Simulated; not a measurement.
# Fe2As2, r2SCAN +U: a self-consistent calculation at fixed positions

Program: an electronic-structure code (development build), plane waves with its own PAW datasets. The cell is a known structure type with other elements put in, at an estimated volume. It was generated, and needn't be a real material.

## Input

Lengths are in Å, energies in eV and positions fractional. Keys for the starting density, mixing and convergence are left out.

```yaml
crystal:
  lattice:
    - [5.26291421, 2.63145711, 2.63145711]
    - [2.63145711, 5.26291421, 2.63145711]
    - [2.63145711, 2.63145711, 5.26291421]
  atoms:
    - { symbol: Fe, position: [0.0, 0.0, 0.0], spin: 5.0 }
    - { symbol: Fe, position: [0.5, 0.5, 0.5], spin: 5.0 }
    - { symbol: As, position: [0.25, 0.25, 0.25] }
    - { symbol: As, position: [0.75, 0.75, 0.75] }
kpoints:
  mp_grid: { grid: [6, 6, 6], shift: [0.5, 0.5, 0.5] }
magnetization:
  spin_polarized: true
scf:
  occupations: { method: fermi_dirac }
hamiltonian:
  pseudopotentials: { kind: paw }
  xc: r2scan
  hubbard:
    projectors: all-electron-ortho-atomic
    sites: [{ species: Fe, l: d, u_eff: 4.68 }]
basis:
  ecutwfc: 500
```

## Result

- Free energy: -18696.9971 eV per cell, -4674.2493 eV per atom (its zero depends on the PAW datasets)
- Energy extrapolated to zero smearing: -18696.9764 eV per cell
- Valence electrons: 62
- k-points at the start of the run: 108 (the crystal's symmetry wasn't imposed)
- Spin: collinear
- Total spin moment of the cell: about 6.3 μB

Electrons near each atom are the smooth valence density's integral over a sphere (radii in Å: Fe 1.40, As 1.40). The spheres may overlap, only waves up to 11 Å⁻¹ are summed, and the values aren't ionic charges. The spin moments are the program's own, from other spheres that don't overlap.

| Atom | Electrons | Spin moment, μB |
|---|---|---|
| Fe 1 | 15.18 | 3.46 |
| Fe 2 | 15.18 | 3.46 |
| As 3 | 14.20 | -0.29 |
| As 4 | 14.20 | -0.29 |

Long-wave Fourier components of the smooth valence density, as its integral over the cell times exp(-iG·r), in electrons:

| h k l | d, Å | Re | Im |
|---|---|---|---|
| 0 0 1 | 3.174 | 0.06 | 0.00 |
| 1 0 0 | 3.174 | -0.06 | 0.00 |
| 2 2 2 | 3.038 | 2.46 | 0.00 |
| 0 1 1 | 3.038 | 2.45 | 0.00 |
| 1 1 0 | 3.038 | 2.45 | 0.00 |
| 1 0 1 | 3.038 | 2.45 | 0.00 |
| 1 2 1 | 2.631 | 39.0 | 0.00 |
| 1 1 2 | 2.631 | 39.2 | 0.00 |
| 2 1 1 | 2.631 | 39.2 | 0.00 |
| 1 2 2 | 2.415 | 0.03 | 0.00 |
| 2 2 1 | 2.415 | -0.03 | 0.00 |
| 2 2 3 | 2.026 | 0.21 | 0.00 |
| 3 2 2 | 2.026 | -0.21 | 0.00 |
| 2 3 3 | 1.861 | 28.9 | 0.00 |

This state isn't known to be the ground state.
